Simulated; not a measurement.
# Ge2Yb2Cu2, LDA with spin-orbit coupling: a self-consistent calculation at fixed positions

Program: an electronic-structure code (development build), plane waves with its own PAW datasets. The cell is a known structure type with other elements put in, at an estimated volume. It was generated, and needn't be a real material.

## Input

Lengths are in Å, energies in eV and positions fractional. Keys for the starting density, mixing and convergence are left out.

```yaml
crystal:
  lattice:
    - [2.038306, 3.530449, 0.0]
    - [-2.038306, 3.530449, 0.0]
    - [0.0, 0.0, 7.49496]
  atoms:
    - { symbol: Ge, position: [0.3333, 0.3334, 0.25] }
    - { symbol: Ge, position: [0.6666, 0.6667, 0.75] }
    - { symbol: Yb, position: [0.0, 0.0, 0.0], spin: 1, spin_axis: [0.0, 0.0, 1.0] }
    - { symbol: Yb, position: [0.0, 0.0, 0.5], spin: 1, spin_axis: [0.0, 0.0, 1.0] }
    - { symbol: Cu, position: [0.3333, 0.3334, 0.75], spin: 1, spin_axis: [0.0, 0.0, 1.0] }
    - { symbol: Cu, position: [0.6666, 0.6667, 0.25], spin: 1, spin_axis: [0.0, 0.0, 1.0] }
kpoints:
  mp_grid: { grid: [5, 5, 3], shift: [0.0, 0.0, 0.5] }
magnetization:
  noncollinear: true
  spin_orbit: true
scf:
  occupations: { method: fermi_dirac }
hamiltonian:
  pseudopotentials: { kind: paw_fr }
  xc: lda
basis:
  ecutwfc: 420
```

## Result

- Free energy: -48699.3968 eV per cell, -8116.5661 eV per atom (its zero depends on the PAW datasets)
- Energy extrapolated to zero smearing: -48699.2294 eV per cell
- Valence electrons: 114
- k-points at the start of the run: 30
- Spin: spinor wavefunctions, with every site's spin moment under 0.01 μB

Electrons near each atom are the smooth valence density's integral over a sphere (radii in Å: Ge 1.40, Yb 1.40, Cu 1.40). The spheres may overlap, only waves up to 11 Å⁻¹ are summed, and the values aren't ionic charges.

| Atom | Electrons |
|---|---|
| Ge 1 | 13.26 |
| Ge 2 | 13.26 |
| Yb 3 | 22.08 |
| Yb 4 | 22.08 |
| Cu 5 | 18.84 |
| Cu 6 | 18.84 |

Long-wave Fourier components of the smooth valence density, as the integral over the cell of the density times exp(-iG·r), in electrons:

| h k l | d, Å | Re | Im |
|---|---|---|---|
| 0 0 2 | 3.748 | -16.7 | 0.00 |
| 0 1 0 | 3.530 | 9.59 | 0.01 |
| 1 0 0 | 3.530 | 9.59 | -0.01 |
| 1 1 0 | 3.530 | 9.61 | 0.00 |
| 0 1 1 | 3.194 | 8.48 | 0.00 |
| 0 1 -1 | 3.194 | -8.48 | 0.00 |
| 1 0 1 | 3.194 | 8.48 | 0.00 |
| 1 0 -1 | 3.194 | -8.48 | 0.00 |
| 1 1 1 | 3.194 | -8.48 | 0.00 |
| 1 1 -1 | 3.194 | 8.48 | 0.00 |
| 0 1 2 | 2.570 | 51.8 | -0.01 |
| 0 1 -2 | 2.570 | 51.8 | -0.01 |
| 1 0 2 | 2.570 | 51.8 | 0.01 |
| 1 0 -2 | 2.570 | 51.8 | 0.01 |

This state isn't known to be the ground state.
